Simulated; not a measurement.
# ZnCl, a composed functional: a self-consistent calculation at fixed positions

Program: an electronic-structure code (development build), plane waves with its own PAW datasets. The cell is a known structure type with other elements put in, at an estimated volume, with no exact symmetry. It was generated, and needn't be a real material.

## Input

Lengths are in Å, energies in eV and positions fractional. Keys for the starting density, mixing and convergence are left out.

```yaml
crystal:
  lattice:
    - [3.50275704, 0.02721357, -0.017497]
    - [0.02721357, 3.51632495, -0.02142012]
    - [-0.017497, -0.02142012, 3.51134902]
  atoms:
    - { symbol: Zn, position: [0.483876, 0.520158, 0.482296] }
    - { symbol: Cl, position: [0.014496, 0.01113, 0.99688] }
kpoints:
  mp_grid: { grid: [5, 5, 5], shift: [0.5, 0.0, 0.0] }
magnetization:
  spin_polarized: false
scf:
  occupations: { method: fermi_dirac }
  lower_state_search: "off"
hamiltonian:
  pseudopotentials: { kind: paw }
  xc: { exchange: { slater: 0.77, b88: 0.23 }, correlation: pbe }
basis:
  ecutwfc: 420
```

## Result

- Free energy: -4278.4535 eV per cell, -2139.2267 eV per atom (its zero depends on the PAW datasets)
- Energy extrapolated to zero smearing: -4278.4294 eV per cell
- Valence electrons: 19
- k-points at the start of the run: 63
- Spin: not polarised

Electrons near each atom are the smooth valence density's integral over a sphere (radii in Å: Zn 1.40, Cl 1.28). The spheres may overlap, only waves up to 11 Å⁻¹ are summed, and the values aren't ionic charges.

| Atom | Electrons |
|---|---|
| Zn 1 | 10.71 |
| Cl 2 | 6.04 |

Long-wave Fourier components of the smooth valence density, as its integral over the cell times exp(-iG·r), in electrons:

| h k l | d, Å | Re | Im |
|---|---|---|---|
| 0 1 0 | 3.516 | -4.78 | 0.85 |
| 0 0 1 | 3.511 | -4.79 | -0.92 |
| 1 0 0 | 3.502 | -4.81 | -1.29 |
| 1 1 0 | 2.501 | 9.98 | -0.59 |
| 0 1 -1 | 2.499 | 9.79 | -1.99 |
| 1 0 -1 | 2.492 | 9.97 | -0.35 |
| 0 1 1 | 2.470 | 9.89 | -0.24 |
| 1 0 1 | 2.467 | 9.71 | 1.40 |
| 1 -1 0 | 2.462 | 9.67 | 1.63 |
| 1 1 -1 | 2.052 | -5.08 | 0.63 |
| 1 1 1 | 2.022 | -5.10 | -0.75 |
| 1 -1 1 | 2.018 | -4.74 | -2.16 |
| 1 -1 -1 | 2.014 | -5.06 | -0.81 |
| 0 2 0 | 1.758 | 6.33 | -1.55 |

This state isn't known to be the ground state.
